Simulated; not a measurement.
# Sr2Ni2N4, PBE: a self-consistent calculation at fixed positions

Program: an electronic-structure code (development build), plane waves with its own PAW datasets. The cell is a known structure type with other elements put in, at an estimated volume. It was generated, and needn't be a real material.

## Input

Lengths are in Å, energies in eV and positions fractional. Keys for the starting density, mixing and convergence are left out.

```yaml
crystal:
  lattice:
    - [3.573216, 0.0, 0.0]
    - [1.786608, -8.163218, 0.0]
    - [0.0, 0.0, -3.90649]
  atoms:
    - { symbol: Sr, position: [0.331, 0.338, 0.75] }
    - { symbol: Sr, position: [0.669, 0.662, 0.25] }
    - { symbol: Ni, position: [0.061, 0.878, 0.75] }
    - { symbol: Ni, position: [0.939, 0.122, 0.25] }
    - { symbol: "N", position: [0.945, 0.11, 0.75] }
    - { symbol: "N", position: [0.055, 0.89, 0.25] }
    - { symbol: "N", position: [0.181, 0.638, 0.75] }
    - { symbol: "N", position: [0.819, 0.362, 0.25] }
kpoints:
  mp_grid: { grid: [5, 3, 5], shift: [0.0, 0.5, 0.0] }
magnetization:
  spin_polarized: false
scf:
  occupations: { method: fermi_dirac }
  lower_state_search: "off"
hamiltonian:
  pseudopotentials: { kind: paw }
  xc: pbe
total_charge: 1
basis:
  ecutwfc: 420
```

## Result

- Free energy: -20311.7169 eV per cell, -2538.9646 eV per atom (its zero depends on the PAW datasets)
- Energy extrapolated to zero smearing: -20311.5491 eV per cell
- Valence electrons: 75
- k-points at the start of the run: 24
- Spin: not polarised

Electrons near each atom are the smooth valence density's integral over a sphere (radii in Å: Sr 1.40, Ni 1.38, N 1.02). The spheres may overlap, only waves up to 11 Å⁻¹ are summed, and the values aren't ionic charges.

| Atom | Electrons |
|---|---|
| Sr 1 | 8.17 |
| Sr 2 | 8.17 |
| Ni 3 | 18.09 |
| Ni 4 | 18.09 |
| N 5 | 4.70 |
| N 6 | 4.70 |
| N 7 | 4.57 |
| N 8 | 4.57 |

Long-wave Fourier components of the smooth valence density, as its integral over the cell times exp(-iG·r), in electrons:

| h k l | d, Å | Re | Im |
|---|---|---|---|
| 0 1 0 | 8.163 | 16.6 | 0.00 |
| 0 2 0 | 4.082 | -4.34 | 0.00 |
| 0 1 1 | 3.524 | -11.5 | 0.00 |
| 0 1 -1 | 3.524 | 11.5 | 0.00 |
| 1 0 0 | 3.491 | 31.4 | 0.00 |
| 1 1 0 | 3.491 | 31.4 | 0.00 |
| 1 2 0 | 2.987 | 17.1 | 0.00 |
| 1 -1 0 | 2.987 | 17.1 | 0.00 |
| 0 2 1 | 2.822 | -21.3 | 0.00 |
| 0 2 -1 | 2.822 | 21.3 | 0.00 |
| 0 3 0 | 2.721 | -6.47 | 0.00 |
| 1 0 1 | 2.603 | 19.5 | 0.00 |
| 1 0 -1 | 2.603 | -19.5 | 0.00 |
| 1 1 1 | 2.603 | -19.5 | 0.00 |

This state isn't known to be the ground state.
